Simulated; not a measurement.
# Ti2O2, PBE +U: a self-consistent calculation at fixed positions

Program: an electronic-structure code (development build), plane waves with its own PAW datasets. The cell is a known structure type with other elements put in, at an estimated volume. It was generated, and needn't be a real material.

## Input

Lengths are in Å, energies in eV and positions fractional. Keys for the starting density, mixing and convergence are left out.

```yaml
crystal:
  lattice:
    - [2.26418622, 2.26418622, 0.0]
    - [-2.26418622, 2.26418622, 0.0]
    - [0.0, 0.0, 4.52837243]
  atoms:
    - { symbol: Ti, position: [0.0, 0.0, 0.0], spin: 2.0 }
    - { symbol: Ti, position: [0.5, 0.5, 0.5], spin: -2.0 }
    - { symbol: O, position: [0.0, 0.0, 0.5] }
    - { symbol: O, position: [0.5, 0.5, 0.0] }
kpoints:
  mp_grid: { grid: [6, 6, 4], shift: [0.5, 0.5, 0.0] }
magnetization:
  spin_polarized: true
scf:
  occupations: { method: fermi_dirac }
hamiltonian:
  pseudopotentials: { kind: paw }
  xc: pbe
  hubbard:
    projectors: all-electron-ortho-atomic
    sites: [{ species: Ti, l: d, u_eff: 3.1 }]
basis:
  ecutwfc: 420
```

## Result

- Free energy: -6133.9322 eV per cell, -1533.4830 eV per atom (its zero depends on the PAW datasets)
- Energy extrapolated to zero smearing: -6133.9319 eV per cell
- Valence electrons: 36
- k-points at the start of the run: 72 (the crystal's symmetry wasn't imposed)
- Spin: collinear
- Total spin moment of the cell: about 0.0 μB

Electrons near each atom are the smooth valence density's integral over a sphere (radii in Å: Ti 1.40, O 0.95). The spheres may overlap, only waves up to 11 Å⁻¹ are summed, and the values aren't ionic charges. The spin moments are the program's own, from other spheres that don't overlap.

| Atom | Electrons | Spin moment, μB |
|---|---|---|
| Ti 1 | 10.93 | 1.35 |
| Ti 2 | 10.93 | -1.35 |
| O 3 | 5.72 | 0.00 |
| O 4 | 5.72 | 0.00 |

Long-wave Fourier components of the smooth valence density, as its integral over the cell times exp(-iG·r), in electrons:

| h k l | d, Å | Re | Im |
|---|---|---|---|
| 0 1 1 | 2.615 | 4.96 | 0.00 |
| 0 1 -1 | 2.615 | 4.96 | 0.00 |
| 1 0 1 | 2.615 | 5.10 | 0.00 |
| 1 0 -1 | 2.615 | 4.94 | 0.00 |
| 1 1 0 | 2.264 | 18.5 | 0.00 |
| 1 -1 0 | 2.264 | 18.5 | 0.00 |
| 0 0 2 | 2.264 | 18.3 | 0.00 |
| 0 2 0 | 1.601 | 10.9 | 0.00 |
| 2 0 0 | 1.601 | 11.2 | 0.00 |
| 1 1 2 | 1.601 | 11.3 | 0.00 |
| 1 1 -2 | 1.601 | 10.8 | 0.00 |
| 1 -1 2 | 1.601 | 11.3 | 0.00 |
| 1 -1 -2 | 1.601 | 10.8 | 0.00 |
| 1 2 1 | 1.365 | 2.18 | 0.00 |

This state isn't known to be the ground state.
